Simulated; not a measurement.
# F2AgAuTe4, PBE: a self-consistent calculation at fixed positions

Program: an electronic-structure code (development build), plane waves with its own PAW datasets. The cell is a crystal's, with a point defect. It was generated, and needn't be a real material.

## Input

Lengths are in Å, energies in eV and positions fractional. Keys for the starting density, mixing and convergence are left out.

```yaml
crystal:
  lattice:
    - [4.888341, -0.077897, -0.113699]
    - [-0.067179, 4.249044, 0.001541]
    - [-0.160072, 0.002514, 7.01932]
  atoms:
    - { symbol: F, position: [0.009878, 0.006258, 0.996026] }
    - { symbol: F, position: [0.018352, 0.007634, 0.505892] }
    - { symbol: Ag, position: [0.487249, 0.496923, 0.995965] }
    - { symbol: Au, position: [0.512215, 0.508922, 0.496441] }
    - { symbol: Te, position: [0.612178, 0.981638, 0.248523] }
    - { symbol: Te, position: [0.369805, 0.981986, 0.760575] }
    - { symbol: Te, position: [0.093276, 0.49169, 0.265734] }
    - { symbol: Te, position: [0.913097, 0.493766, 0.726834] }
kpoints:
  mp_grid: { grid: [4, 4, 3], shift: [0.0, 0.5, 0.5] }
magnetization:
  spin_polarized: false
scf:
  occupations: { method: fermi_dirac }
  lower_state_search: "off"
hamiltonian:
  pseudopotentials: { kind: paw }
  xc: pbe
total_charge: -2
basis:
  ecutwfc: 420
```

## Result

- Free energy: -50241.8201 eV per cell, -6280.2275 eV per atom (its zero depends on the PAW datasets)
- Energy extrapolated to zero smearing: -50241.7580 eV per cell
- Valence electrons: 118
- k-points at the start of the run: 24
- Spin: not polarised

Electrons near each atom are the smooth valence density's integral over a sphere (radii in Å: F 0.96, Ag 1.40, Au 1.40, Te 1.40). The spheres may overlap, only waves up to 11 Å⁻¹ are summed, and the values aren't ionic charges.

| Atom | Electrons |
|---|---|
| F 1 | 6.72 |
| F 2 | 6.74 |
| Ag 3 | 18.39 |
| Au 4 | 18.31 |
| Te 5 | 14.29 |
| Te 6 | 14.27 |
| Te 7 | 14.30 |
| Te 8 | 14.33 |

Long-wave Fourier components of the smooth valence density, as its integral over the cell times exp(-iG·r), in electrons:

| h k l | d, Å | Re | Im |
|---|---|---|---|
| 0 0 1 | 7.014 | -2.13 | 0.35 |
| 1 0 0 | 4.883 | -15.7 | -2.67 |
| 0 1 0 | 4.247 | -17.7 | 1.62 |
| 1 0 -1 | 4.097 | -7.19 | -4.15 |
| 1 0 1 | 3.923 | 0.09 | -1.26 |
| 0 1 -1 | 3.634 | 2.86 | -1.07 |
| 0 1 1 | 3.632 | 2.71 | -0.46 |
| 0 0 2 | 3.507 | -2.71 | 1.41 |
| 1 -1 0 | 3.256 | 5.95 | 2.00 |
| 1 1 0 | 3.155 | 5.72 | -4.60 |
| 1 -1 -1 | 2.988 | -20.5 | 1.98 |
| 1 -1 1 | 2.920 | 24.7 | 0.10 |
| 1 0 -2 | 2.913 | -17.9 | 2.72 |
| 1 1 -1 | 2.910 | -19.4 | 0.07 |

This state isn't known to be the ground state.
